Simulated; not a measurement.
# Tb4Se3N2, PBE: a self-consistent calculation at fixed positions

Program: an electronic-structure code (development build), plane waves with its own PAW datasets. The cell is strained, with displaced atoms. It was generated, and needn't be a real material.

## Input

Lengths are in Å, energies in eV and positions fractional. Keys for the starting density, mixing and convergence are left out.

```yaml
crystal:
  lattice:
    - [0.01216, 3.988012, -0.005554]
    - [6.663774, -1.973442, 0.00722]
    - [0.03384, 2.005207, -7.967338]
  atoms:
    - { symbol: Tb, position: [0.14075, 0.886249, 0.625086] }
    - { symbol: Tb, position: [0.884584, 0.126185, 0.355364] }
    - { symbol: Se, position: [0.009115, 0.008358, 0.988514] }
    - { symbol: "N", position: [0.289219, 0.956933, 0.358614] }
    - { symbol: "N", position: [0.711153, 0.046069, 0.633536] }
    - { symbol: Se, position: [0.38658, 0.56258, 0.770067] }
    - { symbol: Se, position: [0.587437, 0.448845, 0.23606] }
    - { symbol: Tb, position: [0.314064, 0.727737, 0.141931] }
    - { symbol: Tb, position: [0.732082, 0.280424, 0.859614] }
kpoints:
  mp_grid: { grid: [5, 3, 3], shift: [0.5, 0.5, 0.5] }
magnetization:
  spin_polarized: false
scf:
  occupations: { method: fermi_dirac }
  lower_state_search: "off"
hamiltonian:
  pseudopotentials: { kind: paw }
  xc: pbe
basis:
  ecutwfc: 420
```

## Result

- Free energy: -56944.3090 eV per cell, -6327.1454 eV per atom (its zero depends on the PAW datasets)
- Energy extrapolated to zero smearing: -56942.7941 eV per cell
- Valence electrons: 134
- k-points at the start of the run: 23
- Spin: not polarised

Electrons near each atom are the smooth valence density's integral over a sphere (radii in Å: Tb 1.40, Se 1.40, N 1.02). The spheres may overlap, only waves up to 11 Å⁻¹ are summed, and the values aren't ionic charges.

| Atom | Electrons |
|---|---|
| Tb 1 | 17.05 |
| Tb 2 | 16.98 |
| Se 3 | 15.12 |
| N 4 | 4.84 |
| N 5 | 4.80 |
| Se 6 | 15.07 |
| Se 7 | 15.09 |
| Tb 8 | 16.88 |
| Tb 9 | 16.86 |

Long-wave Fourier components of the smooth valence density, as its integral over the cell times exp(-iG·r), in electrons:

| h k l | d, Å | Re | Im |
|---|---|---|---|
| 0 0 1 | 7.965 | 11.0 | -0.63 |
| 0 1 0 | 6.670 | 15.2 | -0.68 |
| 0 1 1 | 5.121 | -12.8 | -0.42 |
| 0 1 -1 | 5.106 | -12.9 | -1.11 |
| 0 0 2 | 3.982 | -22.7 | 2.37 |
| 1 0 1 | 3.724 | -1.90 | 4.46 |
| 1 0 0 | 3.718 | 2.12 | -2.84 |
| 1 -1 1 | 3.711 | 3.54 | 0.16 |
| 1 -1 0 | 3.708 | -2.07 | 4.41 |
| 0 1 2 | 3.423 | 68.9 | -0.17 |
| 0 1 -2 | 3.415 | -7.01 | 1.21 |
| 0 2 0 | 3.335 | 13.7 | -1.53 |
| 1 0 2 | 3.110 | -1.53 | 4.72 |
| 1 -1 2 | 3.101 | -7.80 | -3.08 |

This state isn't known to be the ground state.
